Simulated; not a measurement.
# Cu4Ba4Te12Y4, a composed functional: a self-consistent calculation at fixed positions

Program: an electronic-structure code (development build), plane waves with its own PAW datasets. The cell is disordered. It was generated, and needn't be a real material.

## Input

Lengths are in Å, energies in eV and positions fractional. Keys for the starting density, mixing and convergence are left out.

```yaml
crystal:
  lattice:
    - [9.139809, 0.844092, -0.728362]
    - [1.279429, 10.442544, 1.839619]
    - [-0.141736, 1.467865, 8.24444]
  atoms:
    - { symbol: Cu, position: [0.5249, 0.65228, 0.329642] }
    - { symbol: Cu, position: [0.616817, 0.845963, 0.003186] }
    - { symbol: Cu, position: [0.606564, 0.734843, 0.601567] }
    - { symbol: Cu, position: [0.997061, 0.435515, 0.688258] }
    - { symbol: Ba, position: [0.759121, 0.451943, 0.960569] }
    - { symbol: Ba, position: [0.144084, 0.284229, 0.301884] }
    - { symbol: Ba, position: [0.256804, 0.846706, 0.993563] }
    - { symbol: Ba, position: [0.927458, 0.813658, 0.502836] }
    - { symbol: Te, position: [0.251424, 0.574053, 0.622033] }
    - { symbol: Te, position: [0.068957, 0.584228, 0.897361] }
    - { symbol: Te, position: [0.390367, 0.523603, 0.973296] }
    - { symbol: Te, position: [0.682582, 0.06145, 0.574318] }
    - { symbol: Te, position: [0.892701, 0.869801, 0.869315] }
    - { symbol: Te, position: [0.390731, 0.065892, 0.68264] }
    - { symbol: Te, position: [0.991519, 0.107499, 0.008164] }
    - { symbol: Te, position: [0.048734, 0.04785, 0.621774] }
    - { symbol: "Y", position: [0.633106, 0.140962, 0.98827] }
    - { symbol: "Y", position: [0.411989, 0.989506, 0.29074] }
    - { symbol: "Y", position: [0.750342, 0.360422, 0.478144] }
    - { symbol: "Y", position: [0.907752, 0.623283, 0.222463] }
    - { symbol: Te, position: [0.268924, 0.550509, 0.293867] }
    - { symbol: Te, position: [0.852347, 0.149229, 0.292796] }
    - { symbol: Te, position: [0.296333, 0.284308, 0.808953] }
    - { symbol: Te, position: [0.506744, 0.273684, 0.267317] }
kpoints:
  mp_grid: { grid: [2, 2, 3], shift: [0.0, 0.5, 0.0] }
magnetization:
  spin_polarized: false
scf:
  occupations: { method: cold, width: 0.0607 }
  lower_state_search: "off"
hamiltonian:
  pseudopotentials: { kind: paw }
  xc: { exchange: r2scan, correlation: pbe }
basis:
  ecutwfc: 500
```

## Result

- Free energy: -149749.5299 eV per cell, -6239.5637 eV per atom (its zero depends on the PAW datasets)
- Energy extrapolated to zero smearing: -149749.5304 eV per cell
- Valence electrons: 352
- k-points at the start of the run: 6
- Spin: not polarised

Electrons near each atom are the smooth valence density's integral over a sphere (radii in Å: Cu 1.40, Ba 1.40, Te 1.40, Y 1.40). The spheres may overlap, only waves up to 11 Å⁻¹ are summed, and the values aren't ionic charges.

| Atom | Electrons |
|---|---|
| Cu 1 | 18.15 |
| Cu 2 | 18.15 |
| Cu 3 | 18.11 |
| Cu 4 | 18.23 |
| Ba 5 | 7.41 |
| Ba 6 | 7.44 |
| Ba 7 | 7.44 |
| Ba 8 | 7.43 |
| Te 9 | 14.16 |
| Te 10 | 14.20 |
| Te 11 | 14.21 |
| Te 12 | 14.20 |
| Te 13 | 14.19 |
| Te 14 | 14.13 |
| Te 15 | 14.12 |
| Te 16 | 14.25 |
| Y 17 | 8.75 |
| Y 18 | 8.66 |
| Y 19 | 8.69 |
| Y 20 | 8.75 |
| Te 21 | 14.20 |
| Te 22 | 14.31 |
| Te 23 | 14.08 |
| Te 24 | 14.23 |

Long-wave Fourier components of the smooth valence density, as its integral over the cell times exp(-iG·r), in electrons:

| h k l | d, Å | Re | Im |
|---|---|---|---|
| 0 1 0 | 9.764 | -6.06 | 2.66 |
| 1 0 0 | 8.919 | -8.28 | 3.88 |
| 0 0 1 | 7.782 | -1.02 | 19.2 |
| 0 1 1 | 7.567 | -3.95 | 17.6 |
| 1 1 0 | 7.530 | -11.8 | 22.9 |
| 1 0 -1 | 6.380 | -5.96 | -38.5 |
| 1 -1 0 | 5.925 | 6.47 | 58.8 |
| 1 1 1 | 5.859 | -10.8 | -23.5 |
| 1 -1 -1 | 5.685 | 2.47 | -6.88 |
| 1 0 1 | 5.456 | 21.5 | 26.8 |
| 0 1 -1 | 5.232 | 8.44 | -4.37 |
| 1 1 -1 | 5.053 | 6.59 | 57.8 |
| 0 2 1 | 5.038 | -23.1 | 53.7 |
| 0 2 0 | 4.882 | 20.0 | -42.4 |

This state isn't known to be the ground state.
